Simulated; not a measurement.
# Na2Fe2F6, a composed functional: a self-consistent calculation at fixed positions

Program: an electronic-structure code (development build), plane waves with its own PAW datasets. The cell is a slab in vacuum. It was generated, and needn't be a real material.

## Input

Lengths are in Å, energies in eV and positions fractional. Keys for the starting density, mixing and convergence are left out.

```yaml
crystal:
  lattice:
    - [3.042291, 0.0, 0.0]
    - [-1.8097, 5.045436, 0.0]
    - [0.0, 0.0, 24.39250944]
  atoms:
    - { symbol: Na, position: [0.288528, 0.497352, 0.59331335] }
    - { symbol: Na, position: [0.768575, 0.483553, 0.42921199] }
    - { symbol: Fe, position: [0.072761, 0.998173, 0.34846763] }
    - { symbol: Fe, position: [0.136881, 0.030371, 0.51401796] }
    - { symbol: F, position: [0.953309, 0.795947, 0.59525615] }
    - { symbol: F, position: [0.14157, 0.164873, 0.43498117] }
    - { symbol: F, position: [0.338925, 0.754155, 0.36782642] }
    - { symbol: F, position: [0.661343, 0.193595, 0.5272714] }
    - { symbol: F, position: [0.681126, 0.184279, 0.65153237] }
    - { symbol: F, position: [0.412881, 0.749047, 0.50016475] }
kpoints:
  mp_grid: { grid: [6, 4, 1], shift: [0.5, 0.5, 0.0] }
magnetization:
  spin_polarized: false
scf:
  occupations: { method: gaussian, width: 0.015 }
  lower_state_search: "off"
hamiltonian:
  pseudopotentials: { kind: paw }
  xc:
    exchange: { pbe: { weight: 1.0, kappa: 0.534, mu: 0.1521 } }
    correlation: pbesol
efield:
  axis: 3
  dipole_correction: true
basis:
  ecutwfc: 420
```

## Result

- Free energy: -16680.2760 eV per cell, -1668.0276 eV per atom (its zero depends on the PAW datasets)
- Energy extrapolated to zero smearing: -16680.2713 eV per cell
- Valence electrons: 92
- k-points at the start of the run: 12
- Spin: not polarised

Electrons near each atom are the smooth valence density's integral over a sphere (radii in Å: Na 1.40, Fe 1.40, F 0.96). The spheres may overlap, only waves up to 11 Å⁻¹ are summed, and the values aren't ionic charges.

| Atom | Electrons |
|---|---|
| Na 1 | 8.41 |
| Na 2 | 8.37 |
| Fe 3 | 15.40 |
| Fe 4 | 16.94 |
| F 5 | 6.59 |
| F 6 | 6.67 |
| F 7 | 6.69 |
| F 8 | 6.91 |
| F 9 | 6.42 |
| F 10 | 6.66 |

Long-wave Fourier components of the smooth valence density, as its integral over the cell times exp(-iG·r), in electrons:

| h k l | d, Å | Re | Im |
|---|---|---|---|
| 0 0 1 | 24.392 | -75.2 | -7.47 |
| 0 0 2 | 12.196 | 36.7 | 7.28 |
| 0 0 3 | 8.131 | -1.83 | 1.12 |
| 0 0 4 | 6.098 | -10.6 | -10.9 |
| 0 1 0 | 5.045 | 22.1 | -1.71 |
| 0 1 1 | 4.941 | -11.5 | -7.10 |
| 0 1 -1 | 4.941 | -21.3 | 10.7 |
| 0 0 5 | 4.878 | 1.08 | 14.1 |
| 0 1 2 | 4.662 | 0.78 | 6.90 |
| 0 1 -2 | 4.662 | 9.02 | -11.7 |
| 0 1 3 | 4.287 | -2.05 | 3.98 |
| 0 1 -3 | 4.287 | 3.41 | 4.20 |
| 0 0 6 | 4.065 | 14.4 | -8.67 |
| 0 1 4 | 3.887 | 16.4 | -17.9 |

This state isn't known to be the ground state.
